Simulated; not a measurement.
# Au2Si2Ho, r2SCAN: a self-consistent calculation at fixed positions

Program: an electronic-structure code (development build), plane waves with its own PAW datasets. The cell is a known structure type with other elements put in, then strained and with its atoms displaced. It was generated, and needn't be a real material.

## Input

Lengths are in Å, energies in eV and positions fractional. Keys for the starting density, mixing and convergence are left out.

```yaml
crystal:
  lattice:
    - [0.02098, 4.270646, -0.006132]
    - [4.287725, 0.02098, -0.02491]
    - [2.183948, 2.153098, -4.996704]
  atoms:
    - { symbol: Au, position: [0.813726, 0.289428, 0.493748] }
    - { symbol: Au, position: [0.244705, 0.747591, 0.522195] }
    - { symbol: Si, position: [0.388765, 0.399857, 0.260676] }
    - { symbol: Si, position: [0.672154, 0.566469, 0.777094] }
    - { symbol: Ho, position: [0.947252, 0.034935, 0.02038] }
kpoints:
  mp_grid: { grid: [5, 5, 4], shift: [0.0, 0.5, 0.0] }
magnetization:
  spin_polarized: false
scf:
  occupations: { method: fermi_dirac, width: 0.0153 }
  lower_state_search: standard
hamiltonian:
  pseudopotentials: { kind: paw }
  xc: r2scan
basis:
  ecutwfc: 500
```

## Result

- Free energy: -38934.5859 eV per cell, -7786.9172 eV per atom (its zero depends on the PAW datasets)
- Energy extrapolated to zero smearing: -38934.5707 eV per cell
- Valence electrons: 67
- k-points at the start of the run: 51
- Spin: not polarised

Electrons near each atom are the smooth valence density's integral over a sphere (radii in Å: Au 1.40, Si 1.40, Ho 1.40). The spheres may overlap, only waves up to 11 Å⁻¹ are summed, and the values aren't ionic charges.

| Atom | Electrons |
|---|---|
| Au 1 | 18.26 |
| Au 2 | 18.20 |
| Si 3 | 3.80 |
| Si 4 | 3.84 |
| Ho 5 | 18.93 |

Long-wave Fourier components of the smooth valence density, as its integral over the cell times exp(-iG·r), in electrons:

| h k l | d, Å | Re | Im |
|---|---|---|---|
| 0 0 1 | 4.981 | -13.8 | -0.68 |
| 0 1 1 | 3.955 | 14.0 | -5.62 |
| 1 0 1 | 3.929 | 9.02 | 5.04 |
| 0 1 0 | 3.921 | 8.41 | -3.38 |
| 1 0 0 | 3.921 | 18.6 | 4.55 |
| 1 1 1 | 3.041 | -5.72 | 7.24 |
| 1 -1 0 | 3.011 | -10.0 | 8.09 |
| 0 1 2 | 2.640 | 13.0 | -6.01 |
| 1 0 2 | 2.625 | 13.6 | 0.44 |
| 1 0 -1 | 2.618 | 5.76 | 6.21 |
| 0 1 -1 | 2.611 | 17.1 | -1.30 |
| 1 1 2 | 2.607 | 30.5 | -9.56 |
| 1 -1 -1 | 2.584 | 28.9 | 7.36 |
| 1 1 0 | 2.583 | 30.3 | -4.28 |

This state isn't known to be the ground state.
